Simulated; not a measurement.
# Na8H8, r2SCAN: a self-consistent calculation at fixed positions

Program: an electronic-structure code (development build), plane waves with its own PAW datasets. The cell is a slab in vacuum. It was generated, and needn't be a real material.

## Input

Lengths are in Å, energies in eV and positions fractional. Keys for the starting density, mixing and convergence are left out.

```yaml
crystal:
  lattice:
    - [3.369446, 0.0, 0.0]
    - [-1.735724, 5.76127, 0.0]
    - [0.0, 0.0, 28.17235604]
  atoms:
    - { symbol: Na, position: [0.05168, 0.887344, 0.30171421] }
    - { symbol: Na, position: [0.336154, 0.410233, 0.35814326] }
    - { symbol: Na, position: [0.577097, 0.963228, 0.40852524] }
    - { symbol: Na, position: [0.927723, 0.535105, 0.46684608] }
    - { symbol: Na, position: [0.218038, 0.09281, 0.51889785] }
    - { symbol: Na, position: [0.475905, 0.594956, 0.57013166] }
    - { symbol: Na, position: [0.729647, 0.117927, 0.61930815] }
    - { symbol: Na, position: [0.977962, 0.665646, 0.67312001] }
    - { symbol: H, position: [0.691023, 0.135125, 0.33983047] }
    - { symbol: H, position: [0.954962, 0.683917, 0.38206968] }
    - { symbol: H, position: [0.239144, 0.240901, 0.43534351] }
    - { symbol: H, position: [0.515535, 0.772645, 0.49832231] }
    - { symbol: H, position: [0.818414, 0.350647, 0.5440072] }
    - { symbol: H, position: [0.049037, 0.868232, 0.60076886] }
    - { symbol: H, position: [0.383011, 0.417287, 0.64277178] }
    - { symbol: H, position: [0.622667, 0.991047, 0.6982858] }
kpoints:
  mp_grid: { grid: [6, 3, 1], shift: [0.5, 0.0, 0.0] }
magnetization:
  spin_polarized: false
scf:
  occupations: { method: fermi_dirac, width: 0.1202 }
  lower_state_search: "off"
hamiltonian:
  pseudopotentials: { kind: paw }
  xc: r2scan
efield:
  axis: 3
  dipole_correction: true
basis:
  ecutwfc: 500
```

## Result

- Free energy: -12037.9838 eV per cell, -752.3740 eV per atom (its zero depends on the PAW datasets)
- Energy extrapolated to zero smearing: -12037.9134 eV per cell
- Valence electrons: 80
- k-points at the start of the run: 9
- Spin: not polarised

Electrons near each atom are the smooth valence density's integral over a sphere (radii in Å: Na 1.40, H 0.66). The spheres may overlap, only waves up to 11 Å⁻¹ are summed, and the values aren't ionic charges.

| Atom | Electrons |
|---|---|
| Na 1 | 8.19 |
| Na 2 | 8.25 |
| Na 3 | 8.27 |
| Na 4 | 8.26 |
| Na 5 | 8.24 |
| Na 6 | 8.31 |
| Na 7 | 8.28 |
| Na 8 | 8.21 |
| H 9 | 0.63 |
| H 10 | 0.62 |
| H 11 | 0.62 |
| H 12 | 0.63 |
| H 13 | 0.64 |
| H 14 | 0.64 |
| H 15 | 0.62 |
| H 16 | 0.53 |

Long-wave Fourier components of the smooth valence density, as its integral over the cell times exp(-iG·r), in electrons:

| h k l | d, Å | Re | Im |
|---|---|---|---|
| 0 0 1 | 28.172 | -58.4 | -2.53 |
| 0 0 2 | 14.086 | 14.1 | 0.19 |
| 0 0 3 | 9.391 | 14.5 | 4.03 |
| 0 0 4 | 7.043 | -12.5 | -4.03 |
| 0 1 0 | 5.761 | 1.94 | 5.61 |
| 0 1 1 | 5.644 | -0.84 | -5.41 |
| 0 1 -1 | 5.644 | 1.48 | 3.41 |
| 0 0 5 | 5.635 | -2.73 | 0.06 |
| 0 1 2 | 5.332 | -1.74 | -3.94 |
| 0 1 -2 | 5.332 | -5.17 | -8.28 |
| 0 1 3 | 4.911 | 2.51 | 8.60 |
| 0 1 -3 | 4.911 | 2.49 | 1.60 |
| 0 0 6 | 4.695 | 8.49 | 1.87 |
| 0 1 4 | 4.459 | -3.43 | -0.57 |

This state isn't known to be the ground state.
